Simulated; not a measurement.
# Gd12N4In4, PBE: a self-consistent calculation at fixed positions

Program: an electronic-structure code (development build), plane waves with its own PAW datasets. The cell is disordered. It was generated, and needn't be a real material.

## Input

Lengths are in Å, energies in eV and positions fractional. Keys for the starting density, mixing and convergence are left out.

```yaml
crystal:
  lattice:
    - [7.534643, -0.023168, 0.099476]
    - [-0.78966, 7.95068, 0.60378]
    - [-1.076099, -0.658346, 7.860393]
  atoms:
    - { symbol: Gd, position: [0.973204, 0.778851, 0.211709] }
    - { symbol: Gd, position: [0.20677, 0.994872, 0.506448] }
    - { symbol: Gd, position: [0.777255, 0.857347, 0.689221] }
    - { symbol: Gd, position: [0.349474, 0.631148, 0.503255] }
    - { symbol: Gd, position: [0.494172, 0.082796, 0.826095] }
    - { symbol: Gd, position: [0.593474, 0.323719, 0.524012] }
    - { symbol: Gd, position: [0.176943, 0.780974, 0.841049] }
    - { symbol: Gd, position: [0.252155, 0.394067, 0.812221] }
    - { symbol: Gd, position: [0.472729, 0.056811, 0.222742] }
    - { symbol: Gd, position: [0.084087, 0.320025, 0.316946] }
    - { symbol: Gd, position: [0.578801, 0.739296, 0.012432] }
    - { symbol: Gd, position: [0.008474, 0.100811, 0.975028] }
    - { symbol: "N", position: [0.654272, 0.26911, 0.054717] }
    - { symbol: "N", position: [0.850157, 0.073548, 0.298456] }
    - { symbol: "N", position: [0.579888, 0.437932, 0.920787] }
    - { symbol: "N", position: [0.968448, 0.565098, 0.441302] }
    - { symbol: In, position: [0.901794, 0.523679, 0.699622] }
    - { symbol: In, position: [0.260928, 0.586459, 0.140037] }
    - { symbol: In, position: [0.73966, 0.473692, 0.232887] }
    - { symbol: In, position: [0.941477, 0.19391, 0.621683] }
kpoints:
  mp_grid: { grid: [3, 3, 3], shift: [0.0, 0.0, 0.5] }
magnetization:
  spin_polarized: false
scf:
  occupations: { method: fermi_dirac }
  lower_state_search: "off"
hamiltonian:
  pseudopotentials: { kind: paw }
  xc: pbe
basis:
  ecutwfc: 420
```

## Result

- Free energy: -135824.4679 eV per cell, -6791.2234 eV per atom (its zero depends on the PAW datasets)
- Energy extrapolated to zero smearing: -135820.0246 eV per cell
- Valence electrons: 288
- k-points at the start of the run: 14
- Spin: not polarised

Electrons near each atom are the smooth valence density's integral over a sphere (radii in Å: Gd 1.40, N 1.02, In 1.40). The spheres may overlap, only waves up to 11 Å⁻¹ are summed, and the values aren't ionic charges.

| Atom | Electrons |
|---|---|
| Gd 1 | 16.00 |
| Gd 2 | 16.05 |
| Gd 3 | 15.98 |
| Gd 4 | 15.97 |
| Gd 5 | 16.03 |
| Gd 6 | 16.02 |
| Gd 7 | 16.13 |
| Gd 8 | 16.04 |
| Gd 9 | 15.87 |
| Gd 10 | 16.04 |
| Gd 11 | 16.04 |
| Gd 12 | 15.95 |
| N 13 | 4.59 |
| N 14 | 4.46 |
| N 15 | 4.51 |
| N 16 | 4.65 |
| In 17 | 11.75 |
| In 18 | 11.78 |
| In 19 | 11.69 |
| In 20 | 11.81 |

Long-wave Fourier components of the smooth valence density, as its integral over the cell times exp(-iG·r), in electrons:

| h k l | d, Å | Re | Im |
|---|---|---|---|
| 0 1 0 | 7.972 | 1.54 | -1.24 |
| 0 0 1 | 7.902 | -0.42 | 9.43 |
| 1 0 0 | 7.441 | 10.4 | -14.7 |
| 1 0 -1 | 5.780 | -14.4 | 6.35 |
| 1 -1 0 | 5.735 | -6.95 | -1.08 |
| 0 1 -1 | 5.631 | 10.8 | 7.80 |
| 0 1 1 | 5.593 | 9.13 | 25.0 |
| 1 1 0 | 5.186 | 7.18 | 4.93 |
| 1 0 1 | 5.115 | -8.18 | -1.89 |
| 1 -1 -1 | 4.852 | 15.0 | 4.35 |
| 1 1 -1 | 4.525 | 1.88 | 6.69 |
| 1 -1 1 | 4.456 | 0.73 | 18.3 |
| 1 1 1 | 4.168 | -18.1 | 6.45 |
| 0 2 0 | 3.986 | -1.09 | -7.47 |

This state isn't known to be the ground state.
